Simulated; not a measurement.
# Os2P4, PBE: a self-consistent calculation at fixed positions

Program: an electronic-structure code (development build), plane waves with its own PAW datasets. The cell is strained, with displaced atoms. It was generated, and needn't be a real material. It carries a charge of +2 e.

## Input

Lengths are in Å, energies in eV and positions fractional. Keys for the starting density, mixing and convergence are left out.

```yaml
crystal:
  lattice:
    - [5.166019, -0.025811, 0.066955]
    - [-0.029864, 5.899659, 0.069429]
    - [0.038304, 0.034329, 2.917423]
  atoms:
    - { symbol: Os, position: [0.982687, 0.978275, 0.95321] }
    - { symbol: Os, position: [0.543244, 0.498724, 0.541903] }
    - { symbol: P, position: [0.157725, 0.359159, 0.024182] }
    - { symbol: P, position: [0.815696, 0.59707, 0.96835] }
    - { symbol: P, position: [0.655829, 0.110558, 0.506171] }
    - { symbol: P, position: [0.338595, 0.884876, 0.564138] }
kpoints:
  mp_grid: { grid: [4, 3, 6], shift: [0.5, 0.0, 0.0] }
magnetization:
  spin_polarized: false
scf:
  occupations: { method: cold, width: 0.2079 }
  lower_state_search: "off"
hamiltonian:
  pseudopotentials: { kind: paw }
  xc: pbe
total_charge: 2
basis:
  ecutwfc: 420
```

## Result

- Free energy: -25820.8895 eV per cell, -4303.4816 eV per atom (its zero depends on the PAW datasets)
- Energy extrapolated to zero smearing: -25820.8868 eV per cell
- Valence electrons: 50
- k-points at the start of the run: 36
- Spin: not polarised

Electrons near each atom are the smooth valence density's integral over a sphere (radii in Å: Os 1.40, P 1.39). The spheres may overlap, only waves up to 11 Å⁻¹ are summed, and the values aren't ionic charges.

| Atom | Electrons |
|---|---|
| Os 1 | 14.99 |
| Os 2 | 15.26 |
| P 3 | 4.35 |
| P 4 | 5.65 |
| P 5 | 4.95 |
| P 6 | 4.80 |

Long-wave Fourier components of the smooth valence density, as the integral over the cell of the density times exp(-iG·r), in electrons:

| h k l | d, Å | Re | Im |
|---|---|---|---|
| 0 1 0 | 5.898 | 0.10 | 1.09 |
| 1 0 0 | 5.165 | -0.09 | 5.19 |
| 1 -1 0 | 3.906 | 18.2 | -3.59 |
| 1 1 0 | 3.865 | 17.5 | -1.35 |
| 0 2 0 | 2.949 | 18.1 | 2.47 |
| 0 0 1 | 2.916 | -0.05 | 5.74 |
| 0 1 1 | 2.639 | 10.6 | 1.42 |
| 0 1 -1 | 2.590 | 12.1 | 0.36 |
| 2 0 0 | 2.582 | 11.5 | -2.64 |
| 1 -2 0 | 2.573 | -3.68 | 1.38 |
| 1 0 1 | 2.568 | 15.7 | -1.15 |
| 1 2 0 | 2.549 | 3.15 | 5.48 |
| 1 0 -1 | 2.511 | 16.7 | -1.14 |
| 2 -1 0 | 2.375 | 3.06 | 4.22 |

This state isn't known to be the ground state.
